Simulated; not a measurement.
# B2O6Li2Cd2, r2SCAN: a self-consistent calculation at fixed positions

Program: an electronic-structure code (development build), plane waves with its own PAW datasets. The cell is a known structure type with other elements put in, at an estimated volume, with no exact symmetry. It was generated, and needn't be a real material.

## Input

Lengths are in Å, energies in eV and positions fractional. Keys for the starting density, mixing and convergence are left out.

```yaml
crystal:
  lattice:
    - [1.9310183, 3.95468146, 2.57767749]
    - [5.94283433, 0.00457999, -0.00736176]
    - [-0.02566282, 0.12782631, -5.16120068]
  atoms:
    - { symbol: B, position: [0.181102, 0.691655, 0.936102] }
    - { symbol: B, position: [0.828292, 0.280174, 0.074664] }
    - { symbol: O, position: [0.364293, 0.835657, 0.842429] }
    - { symbol: O, position: [0.646637, 0.160032, 0.133338] }
    - { symbol: O, position: [0.246598, 0.684924, 0.196624] }
    - { symbol: O, position: [0.731242, 0.289568, 0.777192] }
    - { symbol: Li, position: [0.410708, 0.345895, 0.346506] }
    - { symbol: Li, position: [0.584418, 0.648453, 0.666209] }
    - { symbol: Cd, position: [0.108836, 0.277227, 0.716438] }
    - { symbol: Cd, position: [0.827926, 0.755348, 0.240405] }
    - { symbol: O, position: [0.106375, 0.299408, 0.334638] }
    - { symbol: O, position: [0.973462, 0.682935, 0.718557] }
kpoints:
  mp_grid: { grid: [5, 4, 4], shift: [0.5, 0.5, 0.0] }
magnetization:
  spin_polarized: false
scf:
  occupations: { method: fermi_dirac, width: 0.1165 }
  lower_state_search: "off"
hamiltonian:
  pseudopotentials: { kind: paw }
  xc: r2scan
basis:
  ecutwfc: 500
```

## Result

- Free energy: -20675.9499 eV per cell, -1722.9958 eV per atom (its zero depends on the PAW datasets)
- Energy extrapolated to zero smearing: -20675.9499 eV per cell
- Valence electrons: 88
- k-points at the start of the run: 40
- Spin: not polarised

Electrons near each atom are the smooth valence density's integral over a sphere (radii in Å: B 1.15, O 0.95, Li 1.40, Cd 1.40). The spheres may overlap, only waves up to 11 Å⁻¹ are summed, and the values aren't ionic charges.

| Atom | Electrons |
|---|---|
| B 1 | 6.72 |
| B 2 | 4.73 |
| O 3 | 5.73 |
| O 4 | 5.81 |
| O 5 | 6.10 |
| O 6 | 5.94 |
| Li 7 | 4.73 |
| Li 8 | 3.88 |
| Cd 9 | 19.04 |
| Cd 10 | 18.90 |
| O 11 | 5.93 |
| O 12 | 6.20 |

Long-wave Fourier components of the smooth valence density, as its integral over the cell times exp(-iG·r), in electrons:

| h k l | d, Å | Re | Im |
|---|---|---|---|
| 0 1 0 | 5.361 | -7.98 | -0.30 |
| 0 0 1 | 4.392 | 3.94 | 1.05 |
| 1 0 -1 | 4.294 | -22.0 | -0.46 |
| 1 1 0 | 4.199 | -16.7 | 0.58 |
| 1 0 0 | 4.016 | 19.4 | 1.56 |
| 0 1 1 | 3.846 | 24.3 | 2.98 |
| 1 1 -1 | 3.836 | -13.2 | 0.91 |
| 0 1 -1 | 3.076 | -13.1 | 8.21 |
| 1 -1 -1 | 3.014 | -4.66 | 5.28 |
| 1 2 0 | 2.875 | -12.5 | -0.78 |
| 1 -1 0 | 2.703 | 2.78 | 5.92 |
| 0 2 0 | 2.680 | -43.5 | 2.73 |
| 1 1 1 | 2.590 | 27.2 | 6.17 |
| 1 0 -2 | 2.581 | -21.5 | 0.64 |

This state isn't known to be the ground state.
